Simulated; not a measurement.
# Sr2GaTaO6, a composed functional: a self-consistent calculation at fixed positions

Program: an electronic-structure code (development build), plane waves with its own PAW datasets. The cell matches entry 2100516 of the Crystallography Open Database, at 1.044 times its volume per atom.

## Input

Lengths are in Å, energies in eV and positions fractional. Keys for the starting density, mixing and convergence are left out.

```yaml
crystal:
  lattice:
    - [0.0, 5.655569, 0.0]
    - [5.655569, 0.0, 0.0]
    - [2.827785, 2.827785, -4.004211]
  atoms:
    - { symbol: Sr, position: [0.75, 0.25, 0.5] }
    - { symbol: Sr, position: [0.25, 0.75, 0.5] }
    - { symbol: Ga, position: [0.0, 0.0, 0.0] }
    - { symbol: Ta, position: [0.5, 0.5, 0.0] }
    - { symbol: O, position: [0.2499, 0.2499, 0.5002] }
    - { symbol: O, position: [0.7501, 0.7501, 0.4998] }
    - { symbol: O, position: [0.2327, 0.2671, 0.0] }
    - { symbol: O, position: [0.2671, 0.7673, 0.0] }
    - { symbol: O, position: [0.7673, 0.7329, 0.0] }
    - { symbol: O, position: [0.7329, 0.2327, 0.0] }
kpoints:
  mp_grid: { grid: [2, 2, 3], shift: [0, 0, 0] }
magnetization:
  spin_polarized: false
scf:
  occupations: { method: fermi_dirac, width: 0.0477 }
hamiltonian:
  pseudopotentials: { kind: paw }
  xc: { exchange: pbe, correlation: pbe, exx: { coeff: 0.092 } }
basis:
  ecutwfc: 420
```

## Result

The hybrid ran on the mesh above. Its free energy and density were then corrected to a 4×4×5 mesh, by adding the change that a PBE run showed between the two meshes.

- Free energy: -24222.0235 eV per cell, -2422.2024 eV per atom (its zero depends on the PAW datasets)
- Valence electrons: 82
- k-points at the start of the run: 8
- Spin: not polarised

Electrons near each atom are the smooth valence density's integral over a sphere (radii in Å: Sr 1.40, Ga 1.40, Ta 1.40, O 0.95). The spheres may overlap, only waves up to 11 Å⁻¹ are summed, and the values aren't ionic charges.

| Atom | Electrons |
|---|---|
| Sr 1 | 7.98 |
| Sr 2 | 7.98 |
| Ga 3 | 12.74 |
| Ta 4 | 11.76 |
| O 5 | 5.76 |
| O 6 | 5.76 |
| O 7 | 5.75 |
| O 8 | 5.75 |
| O 9 | 5.75 |
| O 10 | 5.75 |

Long-wave Fourier components of the smooth valence density, as the integral over the cell of the density times exp(-iG·r), in electrons:

| h k l | d, Å | Re | Im |
|---|---|---|---|
| 0 1 0 | 4.620 | 1.53 | 0.00 |
| 0 1 1 | 4.620 | 1.53 | 0.00 |
| 1 0 0 | 4.620 | 1.53 | 0.00 |
| 1 0 1 | 4.620 | 1.53 | 0.00 |
| 0 0 1 | 4.004 | 16.7 | 0.00 |
| 1 1 1 | 3.999 | 16.4 | 0.00 |
| 1 -1 0 | 3.999 | 16.4 | 0.00 |
| 1 1 0 | 2.830 | 14.3 | 0.00 |
| 1 1 2 | 2.830 | 14.3 | 0.00 |
| 1 -1 -1 | 2.830 | 14.3 | 0.00 |
| 1 -1 1 | 2.830 | 14.3 | 0.00 |
| 0 2 1 | 2.828 | 14.9 | 0.00 |
| 2 0 1 | 2.828 | 14.9 | 0.00 |
| 0 1 2 | 2.414 | 3.15 | 0.00 |

This state isn't known to be the ground state.
